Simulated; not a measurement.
# Cu5La, a composed functional: a self-consistent calculation at fixed positions

Program: an electronic-structure code (development build), plane waves with its own PAW datasets. The cell is a known structure type with other elements put in, at an estimated volume. It was generated, and needn't be a real material.

## Input

Lengths are in Å, energies in eV and positions fractional. Keys for the starting density, mixing and convergence are left out.

```yaml
crystal:
  lattice:
    - [0.0, 3.620659, 3.620659]
    - [3.620659, 0.0, 3.620659]
    - [3.620659, 3.620659, 0.0]
  atoms:
    - { symbol: Cu, position: [0.625, 0.625, 0.625] }
    - { symbol: Cu, position: [0.125, 0.625, 0.625] }
    - { symbol: Cu, position: [0.625, 0.625, 0.125] }
    - { symbol: Cu, position: [0.625, 0.125, 0.625] }
    - { symbol: Cu, position: [0.25, 0.25, 0.25] }
    - { symbol: La, position: [0.0, 0.0, 0.0] }
kpoints:
  mp_grid: { grid: [4, 4, 4], shift: [0.0, 0.0, 0.0] }
magnetization:
  spin_polarized: false
scf:
  occupations: { method: methfessel_paxton, width: 0.2489 }
  lower_state_search: "off"
hamiltonian:
  pseudopotentials: { kind: paw }
  xc: { exchange: r2scan, correlation: pbe }
basis:
  ecutwfc: 500
```

## Result

- Free energy: -39417.2066 eV per cell, -6569.5344 eV per atom (its zero depends on the PAW datasets)
- Energy extrapolated to zero smearing: -39417.1945 eV per cell
- Valence electrons: 106
- k-points at the start of the run: 8
- Spin: not polarised

Electrons near each atom are the smooth valence density's integral over a sphere (radii in Å: Cu 1.40, La 1.40). The spheres may overlap, only waves up to 11 Å⁻¹ are summed, and the values aren't ionic charges.

| Atom | Electrons |
|---|---|
| Cu 1 | 18.70 |
| Cu 2 | 18.70 |
| Cu 3 | 18.70 |
| Cu 4 | 18.70 |
| Cu 5 | 18.33 |
| La 6 | 8.43 |

Long-wave Fourier components of the smooth valence density, as the integral over the cell of the density times exp(-iG·r), in electrons:

| h k l | d, Å | Re | Im |
|---|---|---|---|
| 0 0 1 | 4.181 | -17.0 | 6.79 |
| 0 1 0 | 4.181 | -17.0 | 6.79 |
| 1 0 0 | 4.181 | -17.0 | 6.79 |
| 1 1 1 | 4.181 | -17.0 | -6.79 |
| 0 1 1 | 3.621 | -10.5 | 0.00 |
| 1 0 1 | 3.621 | -10.5 | 0.00 |
| 1 1 0 | 3.621 | -10.5 | 0.00 |
| 0 1 -1 | 2.560 | 16.3 | 0.00 |
| 1 0 -1 | 2.560 | 16.3 | 0.00 |
| 1 1 2 | 2.560 | 16.3 | 0.00 |
| 1 2 1 | 2.560 | 16.3 | 0.00 |
| 1 -1 0 | 2.560 | 16.3 | 0.00 |
| 2 1 1 | 2.560 | 16.3 | 0.00 |
| 0 1 2 | 2.183 | 19.1 | 29.3 |

This state isn't known to be the ground state.
